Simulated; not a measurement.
# Sr4Si4, r2SCAN: a self-consistent calculation at fixed positions

Program: an electronic-structure code (development build), plane waves with its own PAW datasets. The cell is disordered. It was generated, and needn't be a real material.

## Input

Lengths are in Å, energies in eV and positions fractional. Keys for the starting density, mixing and convergence are left out.

```yaml
crystal:
  lattice:
    - [5.917528, 0.234357, -0.29292]
    - [-0.308698, 5.962972, -0.720771]
    - [-0.636083, -1.22433, 6.746298]
  atoms:
    - { symbol: Sr, position: [0.934366, 0.405724, 0.396057] }
    - { symbol: Sr, position: [0.845965, 0.410297, 0.886996] }
    - { symbol: Sr, position: [0.170921, 0.878874, 0.824643] }
    - { symbol: Sr, position: [0.397111, 0.573156, 0.181565] }
    - { symbol: Si, position: [0.769296, 0.988805, 0.510231] }
    - { symbol: Si, position: [0.43289, 0.097593, 0.269365] }
    - { symbol: Si, position: [0.37969, 0.317284, 0.628453] }
    - { symbol: Si, position: [0.5862, 0.689738, 0.634523] }
kpoints:
  mp_grid: { grid: [3, 3, 3], shift: [0.5, 0.0, 0.5] }
magnetization:
  spin_polarized: false
scf:
  occupations: { method: fermi_dirac, width: 0.0708 }
  lower_state_search: "off"
hamiltonian:
  pseudopotentials: { kind: paw }
  xc: r2scan
basis:
  ecutwfc: 500
```

## Result

- Free energy: -16775.3290 eV per cell, -2096.9161 eV per atom (its zero depends on the PAW datasets)
- Energy extrapolated to zero smearing: -16775.2925 eV per cell
- Valence electrons: 56
- k-points at the start of the run: 14
- Spin: not polarised

Electrons near each atom are the smooth valence density's integral over a sphere (radii in Å: Sr 1.40, Si 1.40). The spheres may overlap, only waves up to 11 Å⁻¹ are summed, and the values aren't ionic charges.

| Atom | Electrons |
|---|---|
| Sr 1 | 8.14 |
| Sr 2 | 8.15 |
| Sr 3 | 8.06 |
| Sr 4 | 8.12 |
| Si 5 | 3.13 |
| Si 6 | 3.18 |
| Si 7 | 3.15 |
| Si 8 | 3.30 |

Long-wave Fourier components of the smooth valence density, as its integral over the cell times exp(-iG·r), in electrons:

| h k l | d, Å | Re | Im |
|---|---|---|---|
| 0 0 1 | 6.511 | -1.08 | 1.90 |
| 1 0 0 | 5.857 | 1.89 | -0.71 |
| 0 1 0 | 5.750 | -11.1 | -1.05 |
| 0 1 -1 | 5.118 | 1.53 | -2.69 |
| 1 0 -1 | 4.737 | 1.05 | -10.4 |
| 1 -1 0 | 4.213 | -7.84 | -1.14 |
| 1 0 1 | 4.051 | -1.82 | 1.61 |
| 1 1 -1 | 4.010 | 4.23 | -5.52 |
| 1 1 0 | 4.001 | 5.35 | -9.80 |
| 0 1 1 | 3.794 | -3.28 | 8.78 |
| 1 -1 1 | 3.715 | 8.15 | -5.26 |
| 1 -1 -1 | 3.383 | -10.1 | -3.36 |
| 0 1 -2 | 3.274 | -5.06 | -3.19 |
| 0 0 2 | 3.256 | -4.78 | 7.48 |

This state isn't known to be the ground state.
